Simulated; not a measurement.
# Ge2P2O8, r2SCAN: a self-consistent calculation at fixed positions

Program: an electronic-structure code (development build), plane waves with its own PAW datasets. The cell is a known structure type with other elements put in, at an estimated volume. It was generated, and needn't be a real material.

## Input

Lengths are in Å, energies in eV and positions fractional. Keys for the starting density, mixing and convergence are left out.

```yaml
crystal:
  lattice:
    - [0.0, 4.799724, 0.0]
    - [4.799724, 0.0, 0.0]
    - [2.399862, 2.399862, -5.181273]
  atoms:
    - { symbol: Ge, position: [0.0, 0.0, 0.0] }
    - { symbol: Ge, position: [0.75, 0.25, 0.5] }
    - { symbol: P, position: [0.5, 0.5, 0.0] }
    - { symbol: P, position: [0.25, 0.75, 0.5] }
    - { symbol: O, position: [0.257, 0.3509, 0.8338] }
    - { symbol: O, position: [0.1009, 0.1592, 0.3338] }
    - { symbol: O, position: [0.9092, 0.8153, 0.8338] }
    - { symbol: O, position: [0.5653, 0.507, 0.3338] }
    - { symbol: O, position: [0.493, 0.8991, 0.6662] }
    - { symbol: O, position: [0.6491, 0.0908, 0.1662] }
    - { symbol: O, position: [0.8408, 0.4347, 0.6662] }
    - { symbol: O, position: [0.1847, 0.743, 0.1662] }
kpoints:
  mp_grid: { grid: [4, 4, 4], shift: [0.0, 0.0, 0.0] }
magnetization:
  spin_polarized: false
scf:
  occupations: { method: gaussian, width: 0.0785 }
  lower_state_search: "off"
hamiltonian:
  pseudopotentials: { kind: paw }
  xc: r2scan
basis:
  ecutwfc: 500
```

## Result

- Free energy: -14662.4514 eV per cell, -1221.8709 eV per atom (its zero depends on the PAW datasets)
- Energy extrapolated to zero smearing: -14662.4449 eV per cell
- Valence electrons: 86
- k-points at the start of the run: 14
- Spin: not polarised

Electrons near each atom are the smooth valence density's integral over a sphere (radii in Å: Ge 1.40, P 1.39, O 0.95). The spheres may overlap, only waves up to 11 Å⁻¹ are summed, and the values aren't ionic charges.

| Atom | Electrons |
|---|---|
| Ge 1 | 14.87 |
| Ge 2 | 14.87 |
| P 3 | 4.15 |
| P 4 | 4.15 |
| O 5 | 5.73 |
| O 6 | 5.73 |
| O 7 | 5.73 |
| O 8 | 5.73 |
| O 9 | 5.73 |
| O 10 | 5.73 |
| O 11 | 5.73 |
| O 12 | 5.73 |

Long-wave Fourier components of the smooth valence density, as its integral over the cell times exp(-iG·r), in electrons:

| h k l | d, Å | Re | Im |
|---|---|---|---|
| 0 1 0 | 4.355 | 8.64 | -8.64 |
| 0 1 1 | 4.355 | 8.64 | 8.64 |
| 1 0 0 | 4.355 | 8.64 | 8.64 |
| 1 0 1 | 4.355 | 8.64 | -8.64 |
| 1 1 0 | 2.839 | 19.9 | 0.00 |
| 1 1 2 | 2.839 | 19.9 | 0.00 |
| 1 -1 1 | 2.839 | 19.9 | 0.00 |
| 1 -1 -1 | 2.839 | 19.9 | 0.00 |
| 0 1 2 | 2.804 | 12.8 | -12.8 |
| 0 1 -1 | 2.804 | 12.8 | 12.8 |
| 1 0 2 | 2.804 | 12.8 | 12.8 |
| 1 0 -1 | 2.804 | 12.8 | -12.8 |
| 0 0 2 | 2.591 | 3.66 | 0.00 |
| 0 2 1 | 2.400 | -5.12 | 0.00 |

This state isn't known to be the ground state.
